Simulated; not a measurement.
# Cs4Cd16As12Hg, PBE: a self-consistent calculation at fixed positions

Program: an electronic-structure code (development build), plane waves with its own PAW datasets. The cell is a crystal's, with a point defect. It was generated, and needn't be a real material.

## Input

Lengths are in Å, energies in eV and positions fractional. Keys for the starting density, mixing and convergence are left out.

```yaml
crystal:
  lattice:
    - [8.882973, -0.098173, 0.0064]
    - [-0.098173, 8.952484, 0.118567]
    - [4.449159, 0.093055, 10.990864]
  atoms:
    - { symbol: Cs, position: [0.256496, 0.00807, 0.503205] }
    - { symbol: Cs, position: [0.242593, 0.497424, 0.516407] }
    - { symbol: Cs, position: [0.750344, 0.007597, 0.499952] }
    - { symbol: Cs, position: [0.740079, 0.487623, 0.494659] }
    - { symbol: Cd, position: [0.409469, 0.250498, 0.154008] }
    - { symbol: Cd, position: [0.408437, 0.743224, 0.165975] }
    - { symbol: Cd, position: [0.9204, 0.234432, 0.155992] }
    - { symbol: Cd, position: [0.914466, 0.74854, 0.162086] }
    - { symbol: Cd, position: [0.158319, 0.000408, 0.162719] }
    - { symbol: Cd, position: [0.156772, 0.496625, 0.164801] }
    - { symbol: Cd, position: [0.662456, 0.998906, 0.166078] }
    - { symbol: Cd, position: [0.678475, 0.508734, 0.156891] }
    - { symbol: Cd, position: [0.097716, 0.247333, 0.831265] }
    - { symbol: Cd, position: [0.084225, 0.754583, 0.829571] }
    - { symbol: Cd, position: [0.593884, 0.242923, 0.848273] }
    - { symbol: Cd, position: [0.581389, 0.757201, 0.840631] }
    - { symbol: Cd, position: [0.325474, 0.007438, 0.834118] }
    - { symbol: Cd, position: [0.346291, 0.494105, 0.834528] }
    - { symbol: Cd, position: [0.855568, 0.003012, 0.829246] }
    - { symbol: Cd, position: [0.848814, 0.487162, 0.832865] }
    - { symbol: As, position: [0.111289, 0.251208, 0.300711] }
    - { symbol: As, position: [0.104286, 0.748739, 0.293302] }
    - { symbol: As, position: [0.605477, 0.240815, 0.304167] }
    - { symbol: As, position: [0.609954, 0.740664, 0.305352] }
    - { symbol: As, position: [0.385151, 0.244436, 0.697603] }
    - { symbol: As, position: [0.389582, 0.750388, 0.709683] }
    - { symbol: As, position: [0.904276, 0.247471, 0.708927] }
    - { symbol: As, position: [0.921258, 0.751287, 0.688852] }
    - { symbol: As, position: [0.98856, 0.993913, 0.010988] }
    - { symbol: As, position: [0.001616, 0.498445, 0.001004] }
    - { symbol: As, position: [0.495624, 0.012328, 0.99869] }
    - { symbol: As, position: [0.493694, 0.495192, 0.999945] }
    - { symbol: Hg, position: [0.248694, 0.737646, 0.961693] }
kpoints:
  mp_grid: { grid: [3, 2, 2], shift: [0.5, 0.5, 0.0] }
magnetization:
  spin_polarized: false
scf:
  occupations: { method: fermi_dirac }
  lower_state_search: "off"
hamiltonian:
  pseudopotentials: { kind: paw }
  xc: pbe
basis:
  ecutwfc: 420
```

## Result

- Free energy: -226845.0154 eV per cell, -6874.0914 eV per atom (its zero depends on the PAW datasets)
- Energy extrapolated to zero smearing: -226844.9791 eV per cell
- Valence electrons: 556
- k-points at the start of the run: 6
- Spin: not polarised

Electrons near each atom are the smooth valence density's integral over a sphere (radii in Å: Cs 1.40, Cd 1.40, As 1.40, Hg 1.40). The spheres may overlap, only waves up to 11 Å⁻¹ are summed, and the values aren't ionic charges.

| Atom | Electrons |
|---|---|
| Cs 1 | 6.69 |
| Cs 2 | 6.69 |
| Cs 3 | 6.69 |
| Cs 4 | 6.69 |
| Cd 5 | 18.79 |
| Cd 6 | 18.74 |
| Cd 7 | 18.76 |
| Cd 8 | 18.84 |
| Cd 9 | 18.79 |
| Cd 10 | 18.80 |
| Cd 11 | 18.75 |
| Cd 12 | 18.73 |
| Cd 13 | 18.87 |
| Cd 14 | 18.96 |
| Cd 15 | 18.78 |
| Cd 16 | 18.74 |
| Cd 17 | 18.84 |
| Cd 18 | 18.85 |
| Cd 19 | 18.79 |
| Cd 20 | 18.76 |
| As 21 | 14.05 |
| As 22 | 14.10 |
| As 23 | 13.99 |
| As 24 | 14.02 |
| As 25 | 14.12 |
| As 26 | 14.16 |
| As 27 | 14.18 |
| As 28 | 13.98 |
| As 29 | 14.13 |
| As 30 | 14.10 |
| As 31 | 14.08 |
| As 32 | 14.07 |
| Hg 33 | 18.94 |

Long-wave Fourier components of the smooth valence density, as its integral over the cell times exp(-iG·r), in electrons:

| h k l | d, Å | Re | Im |
|---|---|---|---|
| 0 0 1 | 10.985 | 169 | 6.33 |
| 0 1 0 | 8.949 | 2.60 | 13.5 |
| 1 0 1 | 8.239 | 12.2 | -16.5 |
| 1 0 0 | 8.229 | 8.79 | -25.3 |
| 0 1 1 | 7.029 | -0.76 | 14.7 |
| 0 1 -1 | 6.851 | -1.11 | 12.9 |
| 1 -1 0 | 6.151 | -14.5 | -0.36 |
| 1 -1 1 | 6.094 | -15.4 | -5.52 |
| 1 1 1 | 6.029 | 20.5 | 9.52 |
| 1 1 0 | 5.968 | 18.1 | 3.69 |
| 1 0 2 | 5.655 | -5.90 | -16.8 |
| 1 0 -1 | 5.645 | -10.2 | -18.6 |
| 0 0 2 | 5.492 | -121 | 3.10 |
| 1 -1 -1 | 4.850 | -15.5 | 6.56 |

This state isn't known to be the ground state.
